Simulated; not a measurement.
# Ag2Te4Ga2, a composed functional: a self-consistent calculation at fixed positions

Program: an electronic-structure code (development build), plane waves with its own PAW datasets. The cell is a known structure type with other elements put in, then strained and with its atoms displaced. It was generated, and needn't be a real material.

## Input

Lengths are in Å, energies in eV and positions fractional. Keys for the starting density, mixing and convergence are left out.

```yaml
crystal:
  lattice:
    - [-0.0167, 5.98835, -0.005608]
    - [6.014949, -0.0167, -0.015444]
    - [3.014468, 2.991397, -5.953943]
  atoms:
    - { symbol: Ag, position: [0.999045, 0.969708, 0.997929] }
    - { symbol: Ag, position: [0.739787, 0.239121, 0.497424] }
    - { symbol: Te, position: [0.435407, 0.439702, 0.70253] }
    - { symbol: Te, position: [0.637448, 0.154775, 0.221799] }
    - { symbol: Te, position: [0.886186, 0.922392, 0.718026] }
    - { symbol: Te, position: [0.138564, 0.662579, 0.232374] }
    - { symbol: Ga, position: [0.45426, 0.461266, 0.036229] }
    - { symbol: Ga, position: [0.274694, 0.804861, 0.479629] }
kpoints:
  mp_grid: { grid: [4, 4, 3], shift: [0.5, 0.0, 0.5] }
magnetization:
  spin_polarized: false
scf:
  occupations: { method: fermi_dirac }
  lower_state_search: "off"
hamiltonian:
  pseudopotentials: { kind: paw }
  xc: { exchange: rpw86, correlation: pbe }
basis:
  ecutwfc: 420
```

## Result

- Free energy: -51024.8363 eV per cell, -6378.1045 eV per atom (its zero depends on the PAW datasets)
- Energy extrapolated to zero smearing: -51024.8357 eV per cell
- Valence electrons: 128
- k-points at the start of the run: 24
- Spin: not polarised

Electrons near each atom are the smooth valence density's integral over a sphere (radii in Å: Ag 1.40, Te 1.40, Ga 1.40). The spheres may overlap, only waves up to 11 Å⁻¹ are summed, and the values aren't ionic charges.

| Atom | Electrons |
|---|---|
| Ag 1 | 18.37 |
| Ag 2 | 18.46 |
| Te 3 | 14.30 |
| Te 4 | 14.39 |
| Te 5 | 14.39 |
| Te 6 | 14.36 |
| Ga 7 | 12.26 |
| Ga 8 | 12.22 |

Long-wave Fourier components of the smooth valence density, as the integral over the cell of the density times exp(-iG·r), in electrons:

| h k l | d, Å | Re | Im |
|---|---|---|---|
| 0 0 1 | 5.943 | -3.04 | -4.59 |
| 0 1 1 | 5.378 | 1.97 | 7.38 |
| 0 1 0 | 5.356 | 10.1 | -3.73 |
| 1 0 1 | 5.352 | 4.20 | -6.89 |
| 1 0 0 | 5.344 | 0.68 | 5.58 |
| 1 -1 0 | 4.256 | -0.15 | -4.34 |
| 1 1 1 | 4.232 | 1.33 | 11.9 |
| 1 -1 -1 | 3.464 | 43.7 | -41.6 |
| 1 -1 1 | 3.456 | 32.8 | 38.9 |
| 1 1 2 | 3.455 | 44.6 | -38.1 |
| 1 1 0 | 3.439 | 61.2 | 41.9 |
| 0 1 2 | 3.317 | 4.26 | 0.04 |
| 1 0 2 | 3.307 | 5.62 | 6.61 |
| 1 0 -1 | 3.301 | 12.1 | -7.39 |

This state isn't known to be the ground state.
